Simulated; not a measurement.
# Sb, r2SCAN: a self-consistent calculation at fixed positions

Program: an electronic-structure code (development build), plane waves with its own PAW datasets. The system is an isolated atom, molecule or cluster in a periodic box.

## Input

Lengths are in Å, energies in eV and positions fractional. Keys for the starting density, mixing and convergence are left out.

```yaml
crystal:
  lattice:
    - [10.527598, 0.0, 0.0]
    - [0.0, 8.275207, 0.0]
    - [0.0, 0.0, 8.518527]
  atoms:
    - { symbol: Sb, position: [0.754383, 0.20878, 0.752782] }
kpoints:
  mp_grid: { grid: [1, 1, 1], shift: [0.0, 0.0, 0.0] }
magnetization:
  spin_polarized: false
scf:
  occupations: { method: fermi_dirac }
  lower_state_search: "off"
hamiltonian:
  pseudopotentials: { kind: paw }
  xc: r2scan
basis:
  ecutwfc: 500
```

## Result

- Free energy: -6494.9892 eV per cell, -6494.9892 eV per atom (its zero depends on the PAW datasets)
- Energy extrapolated to zero smearing: -6494.7813 eV per cell
- Valence electrons: 15
- k-points at the start of the run: 1
- Spin: not polarised

Electrons near each atom are the smooth valence density's integral over a sphere (radii in Å: Sb 1.40). The spheres may overlap, only waves up to 11 Å⁻¹ are summed, and the values aren't ionic charges.

| Atom | Electrons |
|---|---|
| Sb 1 | 12.79 |

Long-wave Fourier components of the smooth valence density, as its integral over the cell times exp(-iG·r), in electrons:

| h k l | d, Å | Re | Im |
|---|---|---|---|
| 1 0 0 | 10.528 | 0.39 | 14.2 |
| 0 0 1 | 8.518 | 0.24 | 13.8 |
| 0 1 0 | 8.275 | 3.51 | -13.3 |
| 1 0 1 | 6.622 | -13.1 | 0.59 |
| 1 0 -1 | 6.622 | 13.1 | -0.13 |
| 1 1 0 | 6.506 | 12.7 | 2.99 |
| 1 -1 0 | 6.506 | -12.5 | 3.68 |
| 0 1 1 | 5.936 | 12.3 | 3.04 |
| 0 1 -1 | 5.936 | -12.2 | -3.47 |
| 2 0 0 | 5.264 | -12.2 | 0.67 |
| 1 1 1 | 5.170 | -2.57 | 11.8 |
| 1 1 -1 | 5.170 | 2.98 | -11.7 |
| 1 -1 1 | 5.170 | -3.62 | -11.6 |
| 1 -1 -1 | 5.170 | 3.22 | 11.7 |

This state isn't known to be the ground state.
